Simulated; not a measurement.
# PS3, r2SCAN: a self-consistent calculation at fixed positions

Program: an electronic-structure code (development build), plane waves with its own PAW datasets. The system is an isolated atom, molecule or cluster in a periodic box.

## Input

Lengths are in Å, energies in eV and positions fractional. Keys for the starting density, mixing and convergence are left out.

```yaml
crystal:
  lattice:
    - [9.190427, 0.0, 0.0]
    - [0.0, 10.251763, 0.0]
    - [0.0, 0.0, 9.309516]
  atoms:
    - { symbol: P, position: [0.53605081, 0.50292136, 0.433739106] }
    - { symbol: S, position: [0.418112135, 0.348276308, 0.383526512] }
    - { symbol: S, position: [0.611503756, 0.494882808, 0.616473488] }
    - { symbol: S, position: [0.388496244, 0.651723692, 0.43837347] }
kpoints:
  mp_grid: { grid: [1, 1, 1], shift: [0.0, 0.0, 0.0] }
magnetization:
  spin_polarized: true
scf:
  occupations: { method: gaussian, width: 0.0547 }
hamiltonian:
  pseudopotentials: { kind: paw }
  xc: r2scan
basis:
  ecutwfc: 500
```

## Result

- Free energy: -3474.1402 eV per cell, -868.5351 eV per atom (its zero depends on the PAW datasets)
- Energy extrapolated to zero smearing: -3474.1402 eV per cell
- Valence electrons: 23
- k-points at the start of the run: 1
- Spin: collinear
- Total spin moment of the cell: about -1.0 μB

Electrons near each atom are the smooth valence density's integral over a sphere (radii in Å: P 1.39, S 1.32). The spheres may overlap, only waves up to 11 Å⁻¹ are summed, and the values aren't ionic charges. The spin moments are the program's own, from other spheres that don't overlap.

| Atom | Electrons | Spin moment, μB |
|---|---|---|
| P 1 | 5.60 | 0.02 |
| S 2 | 5.31 | -0.15 |
| S 3 | 5.52 | -0.06 |
| S 4 | 5.21 | -0.29 |

Long-wave Fourier components of the smooth valence density, as its integral over the cell times exp(-iG·r), in electrons:

| h k l | d, Å | Re | Im |
|---|---|---|---|
| 0 1 0 | 10.252 | -16.5 | -0.12 |
| 0 0 1 | 9.309 | -17.3 | -3.82 |
| 1 0 0 | 9.190 | -17.5 | -1.76 |
| 0 1 1 | 6.892 | 11.3 | 0.55 |
| 0 1 -1 | 6.892 | 13.5 | -1.92 |
| 1 1 0 | 6.843 | 13.3 | -0.20 |
| 1 -1 0 | 6.843 | 11.8 | -1.23 |
| 1 0 1 | 6.540 | 8.38 | 4.93 |
| 1 0 -1 | 6.540 | 17.9 | -1.79 |
| 1 1 1 | 5.514 | -6.07 | -0.44 |
| 1 1 -1 | 5.514 | -14.8 | 1.52 |
| 1 -1 1 | 5.514 | -6.24 | -1.55 |
| 1 -1 -1 | 5.514 | -10.8 | 1.85 |
| 0 2 0 | 5.126 | 4.81 | 0.23 |

This state isn't known to be the ground state.
